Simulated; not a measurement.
# MgN2Be2, a composed functional: a self-consistent calculation at fixed positions

Program: an electronic-structure code (development build), plane waves with its own PAW datasets. The cell matches entry 1535035 of the Crystallography Open Database, at 1.027 times its volume per atom.

## Input

Lengths are in Å, energies in eV and positions fractional. Keys for the starting density, mixing and convergence are left out.

```yaml
crystal:
  lattice:
    - [1.491009, 2.582499, 0.0]
    - [-1.491009, 2.582499, 0.0]
    - [0.0, 0.0, 5.134001]
  atoms:
    - { symbol: Mg, position: [0.0, 0.0, 0.0] }
    - { symbol: "N", position: [0.33333, 0.33334, 0.2759] }
    - { symbol: "N", position: [0.66667, 0.66666, 0.7241] }
    - { symbol: Be, position: [0.33333, 0.33334, 0.622] }
    - { symbol: Be, position: [0.66667, 0.66666, 0.378] }
kpoints:
  mp_grid: { grid: [5, 5, 2], shift: [0, 0, 0] }
magnetization:
  spin_polarized: false
scf:
  occupations: { method: fermi_dirac, width: 0.0233 }
hamiltonian:
  pseudopotentials: { kind: paw }
  xc:
    exchange: pbe
    correlation: pbe
    exx: { coeff: 0.409, omega: 0.206 }
basis:
  ecutwfc: 420
```

## Result

The hybrid ran on the mesh above. Its free energy and density were then corrected to a 7×7×4 mesh, by adding the change that a PBE run showed between the two meshes.

- Free energy: -2883.4741 eV per cell, -576.6948 eV per atom (its zero depends on the PAW datasets)
- Valence electrons: 24
- k-points at the start of the run: 10
- Spin: not polarised

Electrons near each atom are the smooth valence density's integral over a sphere (radii in Å: Mg 1.40, N 1.02, Be 1.31). The spheres may overlap, only waves up to 11 Å⁻¹ are summed, and the values aren't ionic charges.

| Atom | Electrons |
|---|---|
| Mg 1 | 9.54 |
| N 2 | 5.13 |
| N 3 | 5.13 |
| Be 4 | 3.45 |
| Be 5 | 3.45 |

Long-wave Fourier components of the smooth valence density, as the integral over the cell of the density times exp(-iG·r), in electrons:

| h k l | d, Å | Re | Im |
|---|---|---|---|
| 0 0 1 | 5.134 | 5.27 | 0.00 |
| 0 1 0 | 2.583 | 3.18 | 0.00 |
| 1 0 0 | 2.583 | 3.18 | 0.00 |
| 1 1 0 | 2.583 | 3.18 | 0.00 |
| 0 0 2 | 2.567 | 0.79 | 0.00 |
| 0 1 1 | 2.307 | 2.58 | 0.00 |
| 0 1 -1 | 2.307 | 11.2 | 0.00 |
| 1 0 1 | 2.307 | 2.58 | 0.00 |
| 1 0 -1 | 2.307 | 11.2 | 0.00 |
| 1 1 1 | 2.307 | 11.2 | 0.00 |
| 1 1 -1 | 2.307 | 2.58 | 0.00 |
| 0 1 2 | 1.821 | 7.91 | 0.00 |
| 0 1 -2 | 1.821 | 6.13 | 0.00 |
| 1 0 2 | 1.821 | 7.91 | 0.00 |

This state isn't known to be the ground state.
